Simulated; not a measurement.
# Ni4Eu6, a composed functional: a self-consistent calculation at fixed positions

Program: an electronic-structure code (development build), plane waves with its own PAW datasets. The cell is a known structure type with other elements put in, then strained and with its atoms displaced. It was generated, and needn't be a real material.

## Input

Lengths are in Å, energies in eV and positions fractional. Keys for the starting density, mixing and convergence are left out.

```yaml
crystal:
  lattice:
    - [4.0928, 7.03751, 0.047228]
    - [-4.054191, 7.015219, 0.023325]
    - [0.011931, 0.020333, 4.034432]
  atoms:
    - { symbol: Ni, position: [0.002615, 0.002617, 0.990536] }
    - { symbol: Ni, position: [0.999264, 0.000758, 0.505249] }
    - { symbol: Ni, position: [0.328711, 0.331783, 0.234998] }
    - { symbol: Ni, position: [0.670924, 0.665572, 0.747293] }
    - { symbol: Eu, position: [0.387006, 0.71004, 0.240368] }
    - { symbol: Eu, position: [0.292493, 0.089213, 0.760948] }
    - { symbol: Eu, position: [0.902927, 0.388545, 0.241187] }
    - { symbol: Eu, position: [0.615674, 0.29454, 0.728856] }
    - { symbol: Eu, position: [0.702123, 0.912489, 0.256234] }
    - { symbol: Eu, position: [0.092966, 0.619806, 0.744538] }
kpoints:
  mp_grid: { grid: [3, 3, 5], shift: [0.0, 0.0, 0.5] }
magnetization:
  spin_polarized: false
scf:
  occupations: { method: fermi_dirac }
  lower_state_search: "off"
hamiltonian:
  pseudopotentials: { kind: paw }
  xc: { exchange: { rpw86: 0.63, slater: 0.37 }, correlation: pbe }
basis:
  ecutwfc: 420
```

## Result

- Free energy: -75475.8801 eV per cell, -7547.5880 eV per atom (its zero depends on the PAW datasets)
- Energy extrapolated to zero smearing: -75473.4472 eV per cell
- Valence electrons: 174
- k-points at the start of the run: 23
- Spin: not polarised

Electrons near each atom are the smooth valence density's integral over a sphere (radii in Å: Ni 1.38, Eu 1.40). The spheres may overlap, only waves up to 11 Å⁻¹ are summed, and the values aren't ionic charges.

| Atom | Electrons |
|---|---|
| Ni 1 | 18.27 |
| Ni 2 | 18.27 |
| Ni 3 | 17.46 |
| Ni 4 | 17.49 |
| Eu 5 | 14.80 |
| Eu 6 | 14.80 |
| Eu 7 | 14.79 |
| Eu 8 | 14.79 |
| Eu 9 | 14.80 |
| Eu 10 | 14.77 |

Long-wave Fourier components of the smooth valence density, as its integral over the cell times exp(-iG·r), in electrons:

| h k l | d, Å | Re | Im |
|---|---|---|---|
| 1 0 0 | 7.065 | 11.7 | 0.15 |
| 0 1 0 | 7.031 | 12.3 | 0.06 |
| 1 1 0 | 7.026 | 11.5 | -1.47 |
| 1 -1 0 | 4.073 | 33.5 | -0.94 |
| 2 1 0 | 4.070 | 35.4 | 0.09 |
| 1 2 0 | 4.051 | 34.2 | -0.28 |
| 0 0 1 | 4.034 | 0.92 | 1.38 |
| 2 0 0 | 3.532 | 5.71 | -0.85 |
| 1 0 1 | 3.519 | -6.63 | -1.73 |
| 0 2 0 | 3.516 | 7.93 | -0.56 |
| 1 1 1 | 3.514 | 4.64 | 0.23 |
| 2 2 0 | 3.513 | 7.60 | -1.03 |
| 0 1 -1 | 3.499 | 7.09 | -1.94 |
| 0 1 1 | 3.499 | -7.60 | 0.29 |

This state isn't known to be the ground state.
